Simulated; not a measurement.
# Ag4Hg2S3Se, PBEsol: a self-consistent calculation at fixed positions

Program: an electronic-structure code (development build), plane waves with its own PAW datasets. The cell is a crystal's, with a point defect. It was generated, and needn't be a real material.

## Input

Lengths are in Å, energies in eV and positions fractional. Keys for the starting density, mixing and convergence are left out.

```yaml
crystal:
  lattice:
    - [4.172783, 0.038588, 0.006563]
    - [0.07647, 8.105657, 0.027124]
    - [-1.991083, 0.002804, 6.261311]
  atoms:
    - { symbol: Ag, position: [0.627669, 0.151585, 0.40337] }
    - { symbol: Ag, position: [0.381373, 0.647211, 0.088624] }
    - { symbol: Ag, position: [0.378789, 0.844328, 0.596017] }
    - { symbol: Ag, position: [0.617485, 0.34358, 0.906824] }
    - { symbol: Hg, position: [0.986692, 0.001146, 0.996095] }
    - { symbol: Hg, position: [0.001168, 0.505988, 0.502576] }
    - { symbol: S, position: [0.204295, 0.366116, 0.228298] }
    - { symbol: Se, position: [0.794345, 0.8681, 0.267992] }
    - { symbol: S, position: [0.790549, 0.628181, 0.765949] }
    - { symbol: S, position: [0.195853, 0.125048, 0.725638] }
kpoints:
  mp_grid: { grid: [5, 3, 3], shift: [0.0, 0.5, 0.0] }
magnetization:
  spin_polarized: false
scf:
  occupations: { method: fermi_dirac }
  lower_state_search: "off"
hamiltonian:
  pseudopotentials: { kind: paw }
  xc: pbesol
basis:
  ecutwfc: 420
```

## Result

- Free energy: -65504.5374 eV per cell, -6550.4537 eV per atom (its zero depends on the PAW datasets)
- Energy extrapolated to zero smearing: -65504.5347 eV per cell
- Valence electrons: 150
- k-points at the start of the run: 23
- Spin: not polarised

Electrons near each atom are the smooth valence density's integral over a sphere (radii in Å: Ag 1.40, Hg 1.40, S 1.32, Se 1.40). The spheres may overlap, only waves up to 11 Å⁻¹ are summed, and the values aren't ionic charges.

| Atom | Electrons |
|---|---|
| Ag 1 | 18.01 |
| Ag 2 | 17.98 |
| Ag 3 | 18.02 |
| Ag 4 | 17.94 |
| Hg 5 | 18.63 |
| Hg 6 | 18.60 |
| S 7 | 5.24 |
| Se 8 | 15.11 |
| S 9 | 5.30 |
| S 10 | 5.27 |

Long-wave Fourier components of the smooth valence density, as its integral over the cell times exp(-iG·r), in electrons:

| h k l | d, Å | Re | Im |
|---|---|---|---|
| 0 1 0 | 8.104 | 6.35 | 7.38 |
| 0 0 1 | 6.264 | -0.57 | -8.35 |
| 0 1 1 | 4.973 | 5.77 | -8.09 |
| 0 1 -1 | 4.940 | -5.78 | 4.09 |
| 0 2 0 | 4.052 | 8.17 | 6.64 |
| 1 0 0 | 3.978 | -6.26 | 10.1 |
| 1 0 -1 | 3.938 | -10.9 | 2.08 |
| 1 1 0 | 3.599 | 18.9 | 9.61 |
| 1 1 -1 | 3.564 | 18.7 | -4.56 |
| 1 -1 0 | 3.543 | -14.0 | 5.76 |
| 1 -1 -1 | 3.521 | 22.0 | 8.76 |
| 0 2 1 | 3.413 | -7.22 | 0.15 |
| 0 2 -1 | 3.392 | 8.07 | -0.85 |
| 0 0 2 | 3.132 | 26.8 | 2.02 |

This state isn't known to be the ground state.
